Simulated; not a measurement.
# C2AuRb2, a composed functional: a self-consistent calculation at fixed positions

Program: an electronic-structure code (development build), plane waves with its own PAW datasets. The cell is a known structure type with other elements put in, at an estimated volume, with no exact symmetry. It was generated, and needn't be a real material.

## Input

Lengths are in Å, energies in eV and positions fractional. Keys for the starting density, mixing and convergence are left out.

```yaml
crystal:
  lattice:
    - [5.77559425, 0.20200606, 0.13266335]
    - [-2.71285481, 4.59124324, -0.05565903]
    - [0.12909804, 0.01199267, 5.18607415]
  atoms:
    - { symbol: C, position: [0.988255, 0.986156, 0.362886] }
    - { symbol: C, position: [0.001434, 0.989342, 0.60731] }
    - { symbol: Au, position: [0.977235, 0.982269, 0.978737] }
    - { symbol: Rb, position: [0.334658, 0.682328, 0.288184] }
    - { symbol: Rb, position: [0.697706, 0.335346, 0.724506] }
kpoints:
  mp_grid: { grid: [4, 4, 4], shift: [0.5, 0.5, 0.0] }
magnetization:
  spin_polarized: false
scf:
  occupations: { method: fermi_dirac }
  lower_state_search: "off"
hamiltonian:
  pseudopotentials: { kind: paw }
  xc: { exchange: { pbe: 0.78, rpbe: 0.22 }, correlation: pbe }
basis:
  ecutwfc: 420
```

## Result

- Free energy: -20191.6204 eV per cell, -4038.3241 eV per atom (its zero depends on the PAW datasets)
- Energy extrapolated to zero smearing: -20191.5767 eV per cell
- Valence electrons: 45
- k-points at the start of the run: 32
- Spin: not polarised

Electrons near each atom are the smooth valence density's integral over a sphere (radii in Å: C 1.06, Au 1.40, Rb 1.40). The spheres may overlap, only waves up to 11 Å⁻¹ are summed, and the values aren't ionic charges.

| Atom | Electrons |
|---|---|
| C 1 | 4.28 |
| C 2 | 4.35 |
| Au 3 | 18.22 |
| Rb 4 | 7.47 |
| Rb 5 | 7.48 |

Long-wave Fourier components of the smooth valence density, as its integral over the cell times exp(-iG·r), in electrons:

| h k l | d, Å | Re | Im |
|---|---|---|---|
| 0 0 1 | 5.182 | 8.44 | 1.79 |
| 1 0 0 | 5.072 | 17.2 | 3.05 |
| 1 -1 0 | 4.755 | 14.4 | 0.57 |
| 0 1 0 | 4.683 | 16.2 | 2.56 |
| 1 0 1 | 3.705 | 0.83 | 4.43 |
| 1 -1 1 | 3.572 | 18.4 | 1.24 |
| 1 0 -1 | 3.549 | 19.0 | -0.20 |
| 0 1 1 | 3.478 | 18.4 | 1.63 |
| 0 1 -1 | 3.471 | 1.47 | -0.10 |
| 1 -1 -1 | 3.439 | 2.59 | -0.72 |
| 2 -1 0 | 2.880 | 22.9 | 0.76 |
| 1 1 0 | 2.832 | 22.5 | 2.04 |
| 1 -2 0 | 2.666 | 21.1 | -1.24 |
| 0 0 2 | 2.591 | 3.74 | 3.21 |

This state isn't known to be the ground state.
